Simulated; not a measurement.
# CrCd2Cl2, a composed functional: a self-consistent calculation at fixed positions

Program: an electronic-structure code (development build), plane waves with its own PAW datasets. The cell is a known structure type with other elements put in, at an estimated volume. It was generated, and needn't be a real material.

## Input

Lengths are in Å, energies in eV and positions fractional. Keys for the starting density, mixing and convergence are left out.

```yaml
crystal:
  lattice:
    - [-4.279444, 0.0, 0.0]
    - [0.0, -4.47950359, 4.41964777]
    - [0.0, 4.47950359, 4.41964777]
  atoms:
    - { symbol: Cr, position: [0.0, 0.0, 0.0], spin: 3.0 }
    - { symbol: Cd, position: [0.0, 0.75, 0.25], spin: 0.0 }
    - { symbol: Cd, position: [0.0, 0.25, 0.75], spin: 0.0 }
    - { symbol: Cl, position: [0.5, 0.226, 0.226], spin: 0.0 }
    - { symbol: Cl, position: [0.5, 0.774, 0.774], spin: 0.0 }
kpoints:
  mp_grid: { grid: [3, 2, 2], shift: [0, 0, 0] }
magnetization:
  spin_polarized: true
scf:
  occupations: { method: fermi_dirac }
hamiltonian:
  pseudopotentials: { kind: paw }
  xc: { exchange: pbe, correlation: pbe, exx: { coeff: 0.123 } }
basis:
  ecutwfc: 420
```

## Result

The hybrid ran on the mesh above. Its free energy and density were then corrected to a 4×3×3 mesh, by adding the change that a PBE run showed between the two meshes.

- Free energy: -22047.5841 eV per cell, -4409.5168 eV per atom (its zero depends on the PAW datasets)
- Valence electrons: 68
- k-points at the start of the run: 6
- Spin: collinear
- Total spin moment of the cell: about 4.0 μB

Electrons near each atom are the smooth valence density's integral over a sphere (radii in Å: Cr 1.40, Cd 1.40, Cl 1.28). The spheres may overlap, only waves up to 11 Å⁻¹ are summed, and the values aren't ionic charges. The spin moments are the program's own, from other spheres that don't overlap.

| Atom | Electrons | Spin moment, μB |
|---|---|---|
| Cr 1 | 13.21 | 3.40 |
| Cd 2 | 18.77 | 0.01 |
| Cd 3 | 18.77 | 0.01 |
| Cl 4 | 6.13 | -0.02 |
| Cl 5 | 6.13 | -0.02 |

Long-wave Fourier components of the smooth valence density, as its integral over the cell times exp(-iG·r), in electrons:

| h k l | d, Å | Re | Im |
|---|---|---|---|
| 0 0 1 | 6.292 | 14.4 | 0.00 |
| 0 1 0 | 6.292 | 14.4 | 0.00 |
| 0 1 -1 | 4.479 | -11.1 | 0.00 |
| 0 1 1 | 4.420 | 33.9 | 0.00 |
| 1 0 0 | 4.279 | 33.1 | 0.00 |
| 1 0 1 | 3.539 | 9.12 | 0.00 |
| 1 0 -1 | 3.539 | 9.12 | 0.00 |
| 1 1 0 | 3.539 | 9.12 | 0.00 |
| 1 -1 0 | 3.539 | 9.12 | 0.00 |
| 0 0 2 | 3.146 | -25.3 | 0.00 |
| 0 2 0 | 3.146 | -25.3 | 0.00 |
| 1 1 -1 | 3.094 | -25.3 | 0.00 |
| 1 -1 1 | 3.094 | -25.3 | 0.00 |
| 1 1 1 | 3.074 | 43.9 | 0.00 |

This state isn't known to be the ground state.
